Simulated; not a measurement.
# Sm2O2, PBE +U: a self-consistent calculation at fixed positions

Program: an electronic-structure code (development build), plane waves with its own PAW datasets. The cell is a known structure type with other elements put in, at an estimated volume. It was generated, and needn't be a real material.

## Input

Lengths are in Å, energies in eV and positions fractional. Keys for the starting density, mixing and convergence are left out.

```yaml
crystal:
  lattice:
    - [5.24138872, 2.62069436, 2.62069436]
    - [2.62069436, 5.24138872, 2.62069436]
    - [2.62069436, 2.62069436, 5.24138872]
  symmetry: { detect: false, time_reversal: true }
  atoms:
    - { symbol: Sm, position: [0.0, 0.0, 0.0], spin: 6.0 }
    - { symbol: Sm, position: [0.5, 0.5, 0.5], spin: 6.0 }
    - { symbol: O, position: [0.25, 0.25, 0.25] }
    - { symbol: O, position: [0.75, 0.75, 0.75] }
kpoints:
  mp_grid: { grid: [6, 6, 6], shift: [0.0, 0.0, 0.0] }
magnetization:
  spin_polarized: true
scf:
  occupations: { method: gaussian, width: 0.0121 }
hamiltonian:
  pseudopotentials: { kind: paw }
  xc: pbe
  hubbard:
    projectors: all-electron-ortho-atomic
    sites: [{ species: Sm, l: f, u_eff: 6.3 }]
basis:
  ecutwfc: 420
```

## Result

- Free energy: -17628.5714 eV per cell, -4407.1428 eV per atom (its zero depends on the PAW datasets)
- Energy extrapolated to zero smearing: -17628.5714 eV per cell
- Valence electrons: 44
- k-points at the start of the run: 112
- Spin: collinear
- Total spin moment of the cell: about 12.0 μB

Electrons near each atom are the smooth valence density's integral over a sphere (radii in Å: Sm 1.40, O 0.95). The spheres may overlap, only waves up to 11 Å⁻¹ are summed, and the values aren't ionic charges. The spin moments are the program's own, from other spheres that don't overlap.

| Atom | Electrons | Spin moment, μB |
|---|---|---|
| Sm 1 | 13.87 | 5.77 |
| Sm 2 | 13.87 | 5.77 |
| O 3 | 5.59 | -0.08 |
| O 4 | 5.59 | -0.08 |

Long-wave Fourier components of the smooth valence density, as its integral over the cell times exp(-iG·r), in electrons:

| h k l | d, Å | Re | Im |
|---|---|---|---|
| 0 1 1 | 3.026 | 8.77 | 0.00 |
| 1 0 1 | 3.026 | 8.77 | 0.00 |
| 1 1 0 | 3.026 | 8.78 | 0.00 |
| 2 2 2 | 3.026 | 8.78 | 0.00 |
| 1 2 1 | 2.621 | 23.8 | 0.00 |
| 1 1 2 | 2.621 | 23.8 | 0.00 |
| 2 1 1 | 2.621 | 23.8 | 0.00 |
| 0 1 -1 | 1.853 | 14.4 | 0.00 |
| 1 -1 0 | 1.853 | 14.4 | 0.00 |
| 2 3 3 | 1.853 | 14.4 | 0.00 |
| 1 0 -1 | 1.853 | 14.4 | 0.00 |
| 3 2 3 | 1.853 | 14.4 | 0.00 |
| 3 3 2 | 1.853 | 14.4 | 0.00 |
| 0 2 1 | 1.772 | -0.03 | 0.00 |

This state isn't known to be the ground state. An open f shell has many self-consistent states, and a run often ends in a higher one.
